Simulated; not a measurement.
# Bi2Pd4, RPBE: a self-consistent calculation at fixed positions

Program: an electronic-structure code (development build), plane waves with its own PAW datasets. The cell is a known structure type with other elements put in, then strained and with its atoms displaced. It was generated, and needn't be a real material.

## Input

Lengths are in Å, energies in eV and positions fractional. Keys for the starting density, mixing and convergence are left out.

```yaml
crystal:
  lattice:
    - [-0.014387, 3.734027, 3.720125]
    - [3.719441, -0.009128, 3.714865]
    - [3.71697, 3.726296, -0.006656]
  atoms:
    - { symbol: Bi, position: [0.001071, 0.978782, 0.006424] }
    - { symbol: Bi, position: [0.262597, 0.248007, 0.27122] }
    - { symbol: Pd, position: [0.59873, 0.629841, 0.61988] }
    - { symbol: Pd, position: [0.087593, 0.617517, 0.675853] }
    - { symbol: Pd, position: [0.615459, 0.624324, 0.130791] }
    - { symbol: Pd, position: [0.628609, 0.157125, 0.594959] }
kpoints:
  mp_grid: { grid: [4, 4, 4], shift: [0.0, 0.5, 0.0] }
magnetization:
  spin_polarized: false
scf:
  occupations: { method: gaussian, width: 0.2356 }
  lower_state_search: "off"
hamiltonian:
  pseudopotentials: { kind: paw }
  xc: rpbe
basis:
  ecutwfc: 420
```

## Result

- Free energy: -52745.4914 eV per cell, -8790.9152 eV per atom (its zero depends on the PAW datasets)
- Energy extrapolated to zero smearing: -52745.4100 eV per cell
- Valence electrons: 102
- k-points at the start of the run: 32
- Spin: not polarised

Electrons near each atom are the smooth valence density's integral over a sphere (radii in Å: Bi 1.40, Pd 1.40). The spheres may overlap, only waves up to 11 Å⁻¹ are summed, and the values aren't ionic charges.

| Atom | Electrons |
|---|---|
| Bi 1 | 12.83 |
| Bi 2 | 12.84 |
| Pd 3 | 17.56 |
| Pd 4 | 17.54 |
| Pd 5 | 17.60 |
| Pd 6 | 17.57 |

Long-wave Fourier components of the smooth valence density, as its integral over the cell times exp(-iG·r), in electrons:

| h k l | d, Å | Re | Im |
|---|---|---|---|
| 1 0 0 | 4.314 | -10.5 | 10.2 |
| 0 1 0 | 4.306 | -12.2 | 9.16 |
| 0 0 1 | 4.302 | -9.94 | 9.37 |
| 1 1 1 | 4.292 | -10.0 | -7.08 |
| 1 0 1 | 3.735 | 5.91 | 1.96 |
| 0 1 1 | 3.725 | -2.97 | 2.53 |
| 1 1 0 | 3.721 | 1.87 | 1.13 |
| 1 -1 0 | 2.643 | 13.5 | -2.77 |
| 1 0 -1 | 2.637 | 14.7 | -6.72 |
| 0 1 -1 | 2.636 | 13.4 | 8.77 |
| 2 1 1 | 2.635 | 13.9 | -6.45 |
| 1 1 2 | 2.632 | 12.5 | -5.91 |
| 1 2 1 | 2.628 | 13.5 | 1.67 |
| 2 0 1 | 2.254 | 15.3 | 20.2 |

This state isn't known to be the ground state.
